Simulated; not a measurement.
# Mg2Pd4Tb4, BLYP: a self-consistent calculation at fixed positions

Program: an electronic-structure code (development build), plane waves with its own PAW datasets. The cell is strained, with displaced atoms. It was generated, and needn't be a real material.

## Input

Lengths are in Å, energies in eV and positions fractional. Keys for the starting density, mixing and convergence are left out.

```yaml
crystal:
  lattice:
    - [7.659331, -0.005912, -0.058972]
    - [-0.005912, 7.740641, 0.06706]
    - [-0.029429, 0.033466, 3.829516]
  atoms:
    - { symbol: Mg, position: [0.975193, 0.006112, 0.066882] }
    - { symbol: Mg, position: [0.540289, 0.540253, 0.971107] }
    - { symbol: Pd, position: [0.360715, 0.837439, 0.020898] }
    - { symbol: Pd, position: [0.117738, 0.365614, 0.968935] }
    - { symbol: Pd, position: [0.589213, 0.165313, 0.032472] }
    - { symbol: Pd, position: [0.882325, 0.602706, 0.933659] }
    - { symbol: Tb, position: [0.102376, 0.701415, 0.486247] }
    - { symbol: Tb, position: [0.330724, 0.156174, 0.47532] }
    - { symbol: Tb, position: [0.865572, 0.316891, 0.480918] }
    - { symbol: Tb, position: [0.686269, 0.802964, 0.472881] }
kpoints:
  mp_grid: { grid: [3, 3, 5], shift: [0.5, 0.5, 0.5] }
magnetization:
  spin_polarized: false
scf:
  occupations: { method: fermi_dirac }
  lower_state_search: "off"
hamiltonian:
  pseudopotentials: { kind: paw }
  xc: blyp
basis:
  ecutwfc: 420
```

## Result

- Free energy: -71651.6251 eV per cell, -7165.1625 eV per atom (its zero depends on the PAW datasets)
- Energy extrapolated to zero smearing: -71650.8172 eV per cell
- Valence electrons: 168
- k-points at the start of the run: 23
- Spin: not polarised

Electrons near each atom are the smooth valence density's integral over a sphere (radii in Å: Mg 1.40, Pd 1.40, Tb 1.40). The spheres may overlap, only waves up to 11 Å⁻¹ are summed, and the values aren't ionic charges.

| Atom | Electrons |
|---|---|
| Mg 1 | 9.00 |
| Mg 2 | 9.01 |
| Pd 3 | 17.31 |
| Pd 4 | 17.44 |
| Pd 5 | 17.33 |
| Pd 6 | 17.65 |
| Tb 7 | 17.05 |
| Tb 8 | 16.94 |
| Tb 9 | 17.00 |
| Tb 10 | 16.95 |

Long-wave Fourier components of the smooth valence density, as its integral over the cell times exp(-iG·r), in electrons:

| h k l | d, Å | Re | Im |
|---|---|---|---|
| 0 1 0 | 7.740 | -3.93 | 2.06 |
| 1 0 0 | 7.659 | 10.2 | 3.18 |
| 1 -1 0 | 5.448 | -23.9 | -11.0 |
| 1 1 0 | 5.440 | -29.3 | -7.40 |
| 0 2 0 | 3.870 | -32.7 | -5.62 |
| 2 0 0 | 3.829 | 5.89 | 1.99 |
| 0 0 1 | 3.829 | 13.9 | -5.44 |
| 1 -2 0 | 3.456 | 0.29 | -6.32 |
| 0 1 1 | 3.456 | -9.71 | -16.1 |
| 1 2 0 | 3.452 | 7.44 | 11.0 |
| 1 0 -1 | 3.446 | -8.05 | -7.75 |
| 2 -1 0 | 3.434 | -10.3 | 10.0 |
| 2 1 0 | 3.430 | -2.49 | 2.80 |
| 0 1 -1 | 3.408 | -4.69 | 10.5 |

This state isn't known to be the ground state.
